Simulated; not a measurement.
# HBr, a composed functional: a self-consistent calculation at fixed positions

Program: an electronic-structure code (development build), plane waves with its own PAW datasets. The cell is strained, with displaced atoms. It was generated, and needn't be a real material.

## Input

Lengths are in Å, energies in eV and positions fractional. Keys for the starting density, mixing and convergence are left out.

```yaml
crystal:
  lattice:
    - [-2.775717, 2.81192, 0.003742]
    - [2.773872, 0.002205, 3.019087]
    - [2.774032, 2.81026, 0.001904]
  atoms:
    - { symbol: H, position: [0.992345, 0.009807, 0.993501] }
    - { symbol: Br, position: [0.477255, 0.965699, 0.553074] }
kpoints:
  mp_grid: { grid: [5, 6, 5], shift: [0.5, 0.5, 0.0] }
magnetization:
  spin_polarized: false
scf:
  occupations: { method: fermi_dirac, width: 0.148 }
  lower_state_search: "off"
hamiltonian:
  pseudopotentials: { kind: paw }
  xc: { exchange: { b88: 0.21, rpbe: 0.79 }, correlation: pbesol }
basis:
  ecutwfc: 420
```

## Result

- Free energy: -2811.0272 eV per cell, -1405.5136 eV per atom (its zero depends on the PAW datasets)
- Energy extrapolated to zero smearing: -2810.9951 eV per cell
- Valence electrons: 8
- k-points at the start of the run: 75
- Spin: not polarised

Electrons near each atom are the smooth valence density's integral over a sphere (radii in Å: H 0.66, Br 1.40). The spheres may overlap, only waves up to 11 Å⁻¹ are summed, and the values aren't ionic charges.

| Atom | Electrons |
|---|---|
| H 1 | 0.35 |
| Br 2 | 5.79 |

Long-wave Fourier components of the smooth valence density, as its integral over the cell times exp(-iG·r), in electrons:

| h k l | d, Å | Re | Im |
|---|---|---|---|
| 1 0 0 | 3.309 | -2.73 | -0.45 |
| 0 1 1 | 3.306 | -2.74 | 0.40 |
| 0 0 1 | 3.304 | -2.57 | 1.13 |
| 1 -1 0 | 3.304 | -2.75 | 0.31 |
| 0 1 0 | 3.020 | 3.20 | 0.56 |
| 1 0 1 | 2.811 | 2.84 | -0.41 |
| 1 -1 -1 | 2.775 | 2.74 | 0.63 |
| 1 1 1 | 2.060 | 1.14 | 0.04 |
| 1 -1 1 | 2.056 | 1.06 | -0.28 |
| 1 0 -1 | 2.044 | 1.01 | 0.38 |
| 1 -2 -1 | 2.043 | 1.10 | 0.07 |
| 2 -1 0 | 1.975 | 0.96 | 0.09 |
| 0 1 2 | 1.974 | 0.89 | -0.29 |
| 1 1 0 | 1.795 | -0.10 | -0.11 |

This state isn't known to be the ground state.
